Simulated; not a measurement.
# BaMnO3, r2SCAN0: a self-consistent calculation at fixed positions

Program: an electronic-structure code (development build), plane waves with its own PAW datasets. The cell is a known structure type with other elements put in, at an estimated volume. It was generated, and needn't be a real material.

## Input

Lengths are in Å, energies in eV and positions fractional. Keys for the starting density, mixing and convergence are left out.

```yaml
crystal:
  lattice:
    - [3.93679043, 0.0, 0.0]
    - [0.0, 3.93679043, 0.0]
    - [0.0, 0.0, 3.93679043]
  atoms:
    - { symbol: Ba, position: [0.0, 0.0, 0.0], spin: 0.0 }
    - { symbol: Mn, position: [0.5, 0.5, 0.5], spin: 4.5 }
    - { symbol: O, position: [0.0, 0.5, 0.5], spin: 0.0 }
    - { symbol: O, position: [0.5, 0.0, 0.5], spin: 0.0 }
    - { symbol: O, position: [0.5, 0.5, 0.0], spin: 0.0 }
kpoints:
  mp_grid: { grid: [3, 3, 3], shift: [0, 0, 0] }
magnetization:
  spin_polarized: true
scf:
  occupations: { method: fermi_dirac }
hamiltonian:
  pseudopotentials: { kind: paw }
  xc: r2scan0
basis:
  ecutwfc: 500
```

## Result

The hybrid ran on the mesh above. Its free energy and density were then corrected to a 5×5×5 mesh, by adding the change that an r2SCAN run showed between the two meshes.

- Free energy: -11575.3018 eV per cell, -2315.0604 eV per atom (its zero depends on the PAW datasets)
- Valence electrons: 43
- Spin: collinear
- Total spin moment of the cell: about 2.9 μB

Electrons near each atom are the smooth valence density's integral over a sphere (radii in Å: Ba 1.40, Mn 1.40, O 0.95). The spheres may overlap, only waves up to 11 Å⁻¹ are summed, and the values aren't ionic charges. The spin moments are the program's own, from other spheres that don't overlap.

| Atom | Electrons | Spin moment, μB |
|---|---|---|
| Ba 1 | 7.45 | 0.00 |
| Mn 2 | 15.01 | 2.79 |
| O 3 | 5.74 | 0.02 |
| O 4 | 5.73 | -0.01 |
| O 5 | 5.73 | -0.01 |

Long-wave Fourier components of the smooth valence density, as its integral over the cell times exp(-iG·r), in electrons:

| h k l | d, Å | Re | Im |
|---|---|---|---|
| 0 0 1 | 3.937 | -11.5 | 0.00 |
| 0 1 0 | 3.937 | -11.5 | 0.00 |
| 1 0 0 | 3.937 | -11.5 | 0.00 |
| 0 1 1 | 2.784 | 8.22 | 0.00 |
| 0 1 -1 | 2.784 | 8.22 | 0.00 |
| 1 0 1 | 2.784 | 8.22 | 0.00 |
| 1 0 -1 | 2.784 | 8.22 | 0.00 |
| 1 1 0 | 2.784 | 8.22 | 0.00 |
| 1 -1 0 | 2.784 | 8.22 | 0.00 |
| 1 1 1 | 2.273 | 4.10 | 0.00 |
| 1 1 -1 | 2.273 | 4.10 | 0.00 |
| 1 -1 1 | 2.273 | 4.10 | 0.00 |
| 1 -1 -1 | 2.273 | 4.10 | 0.00 |
| 0 0 2 | 1.968 | 17.0 | 0.00 |

This state isn't known to be the ground state.
